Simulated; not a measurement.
# Pt2CuO2ClP, r2SCAN: a self-consistent calculation at fixed positions

Program: an electronic-structure code (development build), plane waves with its own PAW datasets. The cell is a crystal's, with a point defect. It was generated, and needn't be a real material.

## Input

Lengths are in Å, energies in eV and positions fractional. Keys for the starting density, mixing and convergence are left out.

```yaml
crystal:
  lattice:
    - [0.017574, 3.409988, 0.017063]
    - [3.404236, 0.017574, 0.005768]
    - [1.699574, 1.680261, -6.689172]
  atoms:
    - { symbol: Pt, position: [0.409991, 0.431234, 0.213084] }
    - { symbol: Pt, position: [0.632542, 0.599103, 0.774066] }
    - { symbol: Cu, position: [0.010934, 0.006523, 0.015184] }
    - { symbol: O, position: [0.474514, 0.006412, 0.990637] }
    - { symbol: O, position: [0.00287, 0.475916, 0.983721] }
    - { symbol: Cl, position: [0.139848, 0.200254, 0.631998] }
    - { symbol: P, position: [0.842714, 0.793816, 0.364006] }
kpoints:
  mp_grid: { grid: [5, 5, 3], shift: [0.5, 0.0, 0.5] }
magnetization:
  spin_polarized: false
scf:
  occupations: { method: cold, width: 0.0764 }
  lower_state_search: "off"
hamiltonian:
  pseudopotentials: { kind: paw }
  xc: r2scan
total_charge: -1
basis:
  ecutwfc: 500
```

## Result

- Free energy: -34654.0617 eV per cell, -4950.5802 eV per atom (its zero depends on the PAW datasets)
- Energy extrapolated to zero smearing: -34654.0602 eV per cell
- Valence electrons: 80
- k-points at the start of the run: 38
- Spin: not polarised

Electrons near each atom are the smooth valence density's integral over a sphere (radii in Å: Pt 1.40, Cu 1.40, O 0.95, Cl 1.28, P 1.39). The spheres may overlap, only waves up to 11 Å⁻¹ are summed, and the values aren't ionic charges.

| Atom | Electrons |
|---|---|
| Pt 1 | 17.35 |
| Pt 2 | 17.30 |
| Cu 3 | 22.31 |
| O 4 | 6.14 |
| O 5 | 6.13 |
| Cl 6 | 6.54 |
| P 7 | 4.73 |

Long-wave Fourier components of the smooth valence density, as its integral over the cell times exp(-iG·r), in electrons:

| h k l | d, Å | Re | Im |
|---|---|---|---|
| 0 0 1 | 6.700 | 28.3 | 0.87 |
| 0 0 2 | 3.350 | 1.27 | -4.95 |
| 1 0 0 | 3.312 | 0.83 | -0.71 |
| 0 1 0 | 3.302 | -3.44 | -1.25 |
| 0 1 1 | 3.297 | 2.66 | -0.62 |
| 1 0 1 | 3.297 | -2.18 | 0.47 |
| 1 0 -1 | 2.724 | 19.1 | -2.21 |
| 0 1 -1 | 2.712 | 16.3 | -0.04 |
| 0 1 2 | 2.703 | 21.6 | -5.03 |
| 1 0 2 | 2.697 | 19.0 | -5.56 |
| 1 1 1 | 2.421 | 25.3 | -7.01 |
| 1 -1 0 | 2.397 | 25.4 | -0.48 |
| 1 1 0 | 2.284 | 8.96 | -4.75 |
| 1 1 2 | 2.271 | 3.53 | -5.04 |

This state isn't known to be the ground state.
